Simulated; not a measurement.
# Tl2GeSe4, Hartree-Fock: a self-consistent calculation at fixed positions

Program: an electronic-structure code (development build), plane waves with its own PAW datasets. The cell is a known structure type with other elements put in, at an estimated volume. It was generated, and needn't be a real material.

## Input

Lengths are in Å, energies in eV and positions fractional. Keys for the starting density, mixing and convergence are left out.

```yaml
crystal:
  lattice:
    - [0.0, 5.779985, 0.0]
    - [5.779985, 0.0, 0.0]
    - [2.889992, 2.889992, -5.729448]
  atoms:
    - { symbol: Tl, position: [0.25, 0.75, 0.5] }
    - { symbol: Ge, position: [0.75, 0.25, 0.5] }
    - { symbol: Se, position: [0.8816, 0.3103, 0.7628] }
    - { symbol: Se, position: [0.6897, 0.6444, 0.2372] }
    - { symbol: Se, position: [0.3556, 0.9269, 0.7628] }
    - { symbol: Se, position: [0.0731, 0.1184, 0.2372] }
    - { symbol: Tl, position: [0.5, 0.5, 0.0] }
kpoints:
  mp_grid: { grid: [2, 2, 2], shift: [0, 0, 0] }
magnetization:
  spin_polarized: false
scf:
  occupations: { method: fermi_dirac }
hamiltonian:
  pseudopotentials: { kind: paw }
  xc: hf
basis:
  ecutwfc: 420
```

## Result

The hybrid ran on the mesh above. Its free energy and density were then corrected to a 4×4×3 mesh, by adding the change that a PBE run showed between the two meshes.

- Free energy: -48596.0066 eV per cell, -6942.2867 eV per atom (its zero depends on the PAW datasets)
- Valence electrons: 104
- k-points at the start of the run: 4
- Spin: not polarised

Electrons near each atom are the smooth valence density's integral over a sphere (radii in Å: Tl 1.40, Ge 1.40, Se 1.40). The spheres may overlap, only waves up to 11 Å⁻¹ are summed, and the values aren't ionic charges.

| Atom | Electrons |
|---|---|
| Tl 1 | 11.31 |
| Ge 2 | 12.93 |
| Se 3 | 15.07 |
| Se 4 | 15.07 |
| Se 5 | 15.07 |
| Se 6 | 15.07 |
| Tl 7 | 11.29 |

Long-wave Fourier components of the smooth valence density, as its integral over the cell times exp(-iG·r), in electrons:

| h k l | d, Å | Re | Im |
|---|---|---|---|
| 0 0 1 | 5.729 | -7.65 | 0.00 |
| 0 1 0 | 5.161 | -1.13 | -6.93 |
| 0 1 1 | 5.161 | -1.13 | 6.93 |
| 1 0 0 | 5.161 | -1.13 | 6.93 |
| 1 0 1 | 5.161 | -1.13 | -6.93 |
| 1 1 1 | 4.087 | -9.37 | 0.00 |
| 1 -1 0 | 4.087 | -9.37 | 0.00 |
| 1 -1 1 | 3.327 | 25.5 | -43.1 |
| 1 -1 -1 | 3.327 | 25.5 | 43.1 |
| 1 1 0 | 3.327 | 25.5 | -43.1 |
| 1 1 2 | 3.327 | 25.5 | 43.1 |
| 1 0 -1 | 3.187 | -13.4 | 2.55 |
| 0 1 2 | 3.187 | -13.4 | 2.55 |
| 0 1 -1 | 3.187 | -13.4 | -2.55 |

This state isn't known to be the ground state.
